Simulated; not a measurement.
# BaP2Zn2, HSE06 with spin-orbit coupling: a self-consistent calculation at fixed positions

Program: an electronic-structure code (development build), plane waves with its own PAW datasets. The cell is strained, with displaced atoms. It was generated, and needn't be a real material.

## Input

Lengths are in Å, energies in eV and positions fractional. Keys for the starting density, mixing and convergence are left out.

```yaml
crystal:
  lattice:
    - [0.041454, 4.081803, 0.017556]
    - [4.005421, 0.041454, 0.031844]
    - [1.971033, 2.032736, -6.493145]
  atoms:
    - { symbol: Ba, position: [0.001445, 0.958718, 0.995622] }
    - { symbol: P, position: [0.370956, 0.398568, 0.284394] }
    - { symbol: P, position: [0.66289, 0.638607, 0.695445] }
    - { symbol: Zn, position: [0.747829, 0.246833, 0.506227] }
    - { symbol: Zn, position: [0.230464, 0.722686, 0.510499] }
kpoints:
  mp_grid: { grid: [3, 3, 2], shift: [0, 0, 0] }
magnetization:
  noncollinear: true
  spin_orbit: true
scf:
  occupations: { method: fermi_dirac }
hamiltonian:
  pseudopotentials: { kind: paw_fr }
  xc: hse06
basis:
  ecutwfc: 420
```

## Result

The hybrid ran on the mesh above. Its free energy and density were then corrected to a 5×5×3 mesh, by adding the change that a PBE run showed between the two meshes.

- Free energy: -14105.1793 eV per cell, -2821.0359 eV per atom (its zero depends on the PAW datasets)
- Valence electrons: 44
- k-points at the start of the run: 10
- Spin: spinor wavefunctions, with every site's spin moment under 0.01 μB

Electrons near each atom are the smooth valence density's integral over a sphere (radii in Å: Ba 1.40, P 1.39, Zn 1.40). The spheres may overlap, only waves up to 11 Å⁻¹ are summed, and the values aren't ionic charges.

| Atom | Electrons |
|---|---|
| Ba 1 | 7.35 |
| P 2 | 4.65 |
| P 3 | 4.75 |
| Zn 4 | 11.48 |
| Zn 5 | 11.53 |

Long-wave Fourier components of the smooth valence density, as its integral over the cell times exp(-iG·r), in electrons:

| h k l | d, Å | Re | Im |
|---|---|---|---|
| 0 0 1 | 6.517 | -16.5 | 1.16 |
| 1 0 0 | 3.904 | 2.51 | 0.41 |
| 1 0 1 | 3.885 | 0.72 | 0.24 |
| 0 1 0 | 3.845 | -0.82 | 1.64 |
| 0 1 1 | 3.811 | 3.25 | 1.60 |
| 0 0 2 | 3.259 | 17.7 | -2.09 |
| 1 0 -1 | 2.987 | 5.58 | -0.84 |
| 0 1 -1 | 2.968 | 7.75 | 0.45 |
| 1 0 2 | 2.962 | 7.10 | 0.20 |
| 0 1 2 | 2.921 | 5.59 | 1.03 |
| 1 1 1 | 2.888 | -9.95 | -1.53 |
| 1 -1 0 | 2.829 | -10.2 | -0.32 |
| 1 1 0 | 2.658 | 17.8 | 3.23 |
| 1 1 2 | 2.623 | 16.9 | 1.84 |

This state isn't known to be the ground state.
